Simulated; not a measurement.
# Ti2Gd2Si2H2Ga4, a composed functional +U: a self-consistent calculation at fixed positions

Program: an electronic-structure code (development build), plane waves with its own PAW datasets. The cell is a stack of two films. It was generated, and needn't be a real material.

## Input

Lengths are in Å, energies in eV and positions fractional. Keys for the starting density, mixing and convergence are left out.

```yaml
crystal:
  lattice:
    - [4.292599, 0.021889, -0.013386]
    - [0.03418, 6.683349, 0.007344]
    - [-0.023715, 0.008331, 7.581859]
  atoms:
    - { symbol: Ti, position: [0.974186, 0.186698, 0.140503] }
    - { symbol: Ti, position: [0.438081, 0.226076, 0.440699] }
    - { symbol: Gd, position: [0.984089, 0.868767, 0.438335] }
    - { symbol: Gd, position: [0.452079, 0.560083, 0.135105] }
    - { symbol: Si, position: [0.95781, 0.456839, 0.436545] }
    - { symbol: Si, position: [0.477993, 0.010615, 0.134757] }
    - { symbol: H, position: [0.285382, 0.40935, 0.911152] }
    - { symbol: H, position: [0.042169, 0.917948, 0.904926] }
    - { symbol: Ga, position: [0.833465, 0.567417, 0.793437] }
    - { symbol: Ga, position: [0.288976, 0.687725, 0.711705] }
    - { symbol: Ga, position: [0.034202, 0.209209, 0.699943] }
    - { symbol: Ga, position: [0.555931, 0.059358, 0.79399] }
kpoints:
  mp_grid: { grid: [4, 3, 3], shift: [0.0, 0.0, 0.5] }
magnetization:
  spin_polarized: false
scf:
  occupations: { method: cold, width: 0.2063 }
hamiltonian:
  pseudopotentials: { kind: paw }
  xc: { exchange: r2scan, correlation: pbesol }
  hubbard:
    projectors: all-electron-ortho-atomic
    sites:
      - { species: Gd, l: f, u_eff: 3.44 }
      - { species: Ti, l: d, u_eff: 3.02 }
basis:
  ecutwfc: 500
```

## Result

- Free energy: -40202.7336 eV per cell, -3350.2278 eV per atom (its zero depends on the PAW datasets)
- Energy extrapolated to zero smearing: -40202.7422 eV per cell
- Valence electrons: 122
- k-points at the start of the run: 19
- Spin: not polarised

Electrons near each atom are the smooth valence density's integral over a sphere (radii in Å: Ti 1.40, Gd 1.40, Si 1.40, H 0.66, Ga 1.40). The spheres may overlap, only waves up to 11 Å⁻¹ are summed, and the values aren't ionic charges.

| Atom | Electrons |
|---|---|
| Ti 1 | 10.79 |
| Ti 2 | 10.79 |
| Gd 3 | 16.06 |
| Gd 4 | 15.97 |
| Si 5 | 3.43 |
| Si 6 | 3.52 |
| H 7 | 0.63 |
| H 8 | 0.55 |
| Ga 9 | 12.20 |
| Ga 10 | 12.20 |
| Ga 11 | 12.26 |
| Ga 12 | 12.02 |

Eigenvalues of the Hubbard occupation matrices (for one spin):

- Ti 1 3d: 0.11 0.13 0.17 0.29 0.67
- Ti 2 3d: 0.09 0.12 0.20 0.34 0.63
- Gd 3 4f: 0.00 0.00 0.00 0.94 0.97 0.98 0.98
- Gd 4 4f: 0.00 0.00 0.00 0.94 0.98 0.98 0.98

Long-wave Fourier components of the smooth valence density, as its integral over the cell times exp(-iG·r), in electrons:

| h k l | d, Å | Re | Im |
|---|---|---|---|
| 0 0 1 | 7.582 | -6.88 | 13.2 |
| 0 1 0 | 6.683 | 0.61 | -3.94 |
| 0 1 1 | 5.019 | -15.8 | -0.81 |
| 0 1 -1 | 5.008 | -9.35 | -2.15 |
| 1 0 0 | 4.292 | 4.83 | -5.14 |
| 0 0 2 | 3.791 | -21.0 | -5.31 |
| 1 0 -1 | 3.745 | -10.9 | 0.68 |
| 1 0 1 | 3.725 | -15.1 | 9.60 |
| 1 1 0 | 3.628 | 11.6 | 1.17 |
| 1 -1 0 | 3.595 | 5.84 | 3.85 |
| 0 2 0 | 3.341 | -3.86 | -27.8 |
| 0 1 2 | 3.300 | 2.23 | 11.9 |
| 0 1 -2 | 3.294 | 11.8 | -11.2 |
| 1 1 -1 | 3.278 | -4.66 | 0.71 |

This state isn't known to be the ground state.
